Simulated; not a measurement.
# K2As2Sn2, PBE with spin-orbit coupling: a self-consistent calculation at fixed positions

Program: an electronic-structure code (development build), plane waves with its own PAW datasets. The cell is strained, with displaced atoms. It was generated, and needn't be a real material.

## Input

Lengths are in Å, energies in eV and positions fractional. Keys for the starting density, mixing and convergence are left out.

```yaml
crystal:
  lattice:
    - [4.126238, 0.065365, -0.141192]
    - [-2.006511, 3.565018, 0.115541]
    - [-0.441998, 0.162468, 12.499554]
  atoms:
    - { symbol: K, position: [0.332705, 0.669293, 0.004817] }
    - { symbol: K, position: [0.669221, 0.354947, 0.49735] }
    - { symbol: As, position: [0.328818, 0.682396, 0.665993] }
    - { symbol: As, position: [0.659231, 0.329498, 0.169921] }
    - { symbol: Sn, position: [0.006077, 0.003831, 0.277929] }
    - { symbol: Sn, position: [6.4e-05, 0.99796, 0.766323] }
kpoints:
  mp_grid: { grid: [5, 5, 2], shift: [0.0, 0.5, 0.5] }
magnetization:
  noncollinear: true
  spin_orbit: true
scf:
  occupations: { method: fermi_dirac }
hamiltonian:
  pseudopotentials: { kind: paw_fr }
  xc: pbe
basis:
  ecutwfc: 420
```

## Result

- Free energy: -24843.0834 eV per cell, -4140.5139 eV per atom (its zero depends on the PAW datasets)
- Energy extrapolated to zero smearing: -24843.0823 eV per cell
- Valence electrons: 76
- k-points at the start of the run: 25
- Spin: spinor wavefunctions, with every site's spin moment under 0.01 μB

Electrons near each atom are the smooth valence density's integral over a sphere (radii in Å: K 1.40, As 1.40, Sn 1.40). The spheres may overlap, only waves up to 11 Å⁻¹ are summed, and the values aren't ionic charges.

| Atom | Electrons |
|---|---|
| K 1 | 7.87 |
| K 2 | 7.88 |
| As 3 | 14.11 |
| As 4 | 14.07 |
| Sn 5 | 12.22 |
| Sn 6 | 12.25 |

Long-wave Fourier components of the smooth valence density, as the integral over the cell of the density times exp(-iG·r), in electrons:

| h k l | d, Å | Re | Im |
|---|---|---|---|
| 0 0 1 | 12.474 | -1.29 | -0.44 |
| 0 0 2 | 6.237 | -21.9 | -16.8 |
| 0 0 3 | 4.158 | 1.98 | -0.90 |
| 1 0 0 | 3.625 | 1.68 | -0.82 |
| 0 1 0 | 3.595 | 2.39 | 0.79 |
| 1 0 -1 | 3.526 | -17.3 | -1.37 |
| 1 -1 0 | 3.523 | 1.22 | -1.60 |
| 0 1 1 | 3.480 | -17.7 | 0.68 |
| 1 -1 -1 | 3.458 | 15.5 | 1.88 |
| 1 0 1 | 3.437 | 15.1 | 0.53 |
| 0 1 -1 | 3.430 | 17.2 | -1.23 |
| 1 -1 1 | 3.327 | -16.2 | 0.00 |
| 1 0 -2 | 3.201 | -15.3 | -13.9 |
| 1 -1 -2 | 3.169 | -15.4 | -14.0 |

This state isn't known to be the ground state.
